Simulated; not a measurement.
# Y3Ag3Re3, a composed functional: a self-consistent calculation at fixed positions

Program: an electronic-structure code (development build), plane waves with its own PAW datasets. The cell is a known structure type with other elements put in, then strained and with its atoms displaced. It was generated, and needn't be a real material.

## Input

Lengths are in Å, energies in eV and positions fractional. Keys for the starting density, mixing and convergence are left out.

```yaml
crystal:
  lattice:
    - [3.814604, 6.537047, -0.226107]
    - [-3.904766, 6.589102, -0.295524]
    - [0.037495, -0.16267, 4.081092]
  atoms:
    - { symbol: "Y", position: [0.614599, 0.397061, 0.498519] }
    - { symbol: "Y", position: [0.405781, 0.999483, 0.498474] }
    - { symbol: "Y", position: [0.014949, 0.591477, 0.518798] }
    - { symbol: Ag, position: [0.333508, 0.327307, 0.993714] }
    - { symbol: Ag, position: [0.682223, 0.66759, 0.989876] }
    - { symbol: Ag, position: [0.99561, 0.01075, 0.513801] }
    - { symbol: Re, position: [0.251442, 0.750042, 0.031006] }
    - { symbol: Re, position: [0.762176, 0.997013, 0.021215] }
    - { symbol: Re, position: [0.999957, 0.238219, 0.015917] }
kpoints:
  mp_grid: { grid: [2, 2, 3], shift: [0, 0, 0] }
magnetization:
  spin_polarized: false
scf:
  occupations: { method: fermi_dirac }
hamiltonian:
  pseudopotentials: { kind: paw }
  xc:
    exchange: pbe
    correlation: pbe
    exx: { coeff: 0.351, omega: 0.231 }
basis:
  ecutwfc: 420
```

## Result

The hybrid ran on the mesh above. Its free energy and density were then corrected to a 3×3×5 mesh, by adding the change that a PBE run showed between the two meshes.

- Free energy: -66942.8033 eV per cell, -7438.0893 eV per atom (its zero depends on the PAW datasets)
- Valence electrons: 135
- k-points at the start of the run: 8
- Spin: not polarised

Electrons near each atom are the smooth valence density's integral over a sphere (radii in Å: Y 1.40, Ag 1.40, Re 1.40). The spheres may overlap, only waves up to 11 Å⁻¹ are summed, and the values aren't ionic charges.

| Atom | Electrons |
|---|---|
| Y 1 | 8.71 |
| Y 2 | 8.70 |
| Y 3 | 8.70 |
| Ag 4 | 18.21 |
| Ag 5 | 18.21 |
| Ag 6 | 18.43 |
| Re 7 | 13.20 |
| Re 8 | 13.24 |
| Re 9 | 13.28 |

Long-wave Fourier components of the smooth valence density, as its integral over the cell times exp(-iG·r), in electrons:

| h k l | d, Å | Re | Im |
|---|---|---|---|
| 0 1 0 | 6.686 | 8.96 | -1.67 |
| 1 0 0 | 6.613 | 10.2 | 1.28 |
| 1 1 0 | 6.547 | 7.21 | -0.30 |
| 0 0 1 | 4.071 | 26.0 | -1.03 |
| 1 -1 0 | 3.859 | 25.2 | 6.72 |
| 1 2 0 | 3.820 | 25.0 | 3.20 |
| 2 1 0 | 3.779 | 26.9 | -6.10 |
| 1 1 -1 | 3.587 | -15.5 | 3.32 |
| 0 1 -1 | 3.566 | -13.7 | 2.61 |
| 1 0 -1 | 3.506 | -12.2 | -0.09 |
| 1 0 1 | 3.428 | -13.8 | 0.55 |
| 0 1 1 | 3.394 | -13.1 | -0.27 |
| 0 2 0 | 3.343 | -0.45 | -2.99 |
| 1 1 1 | 3.340 | -15.1 | -1.03 |

This state isn't known to be the ground state.
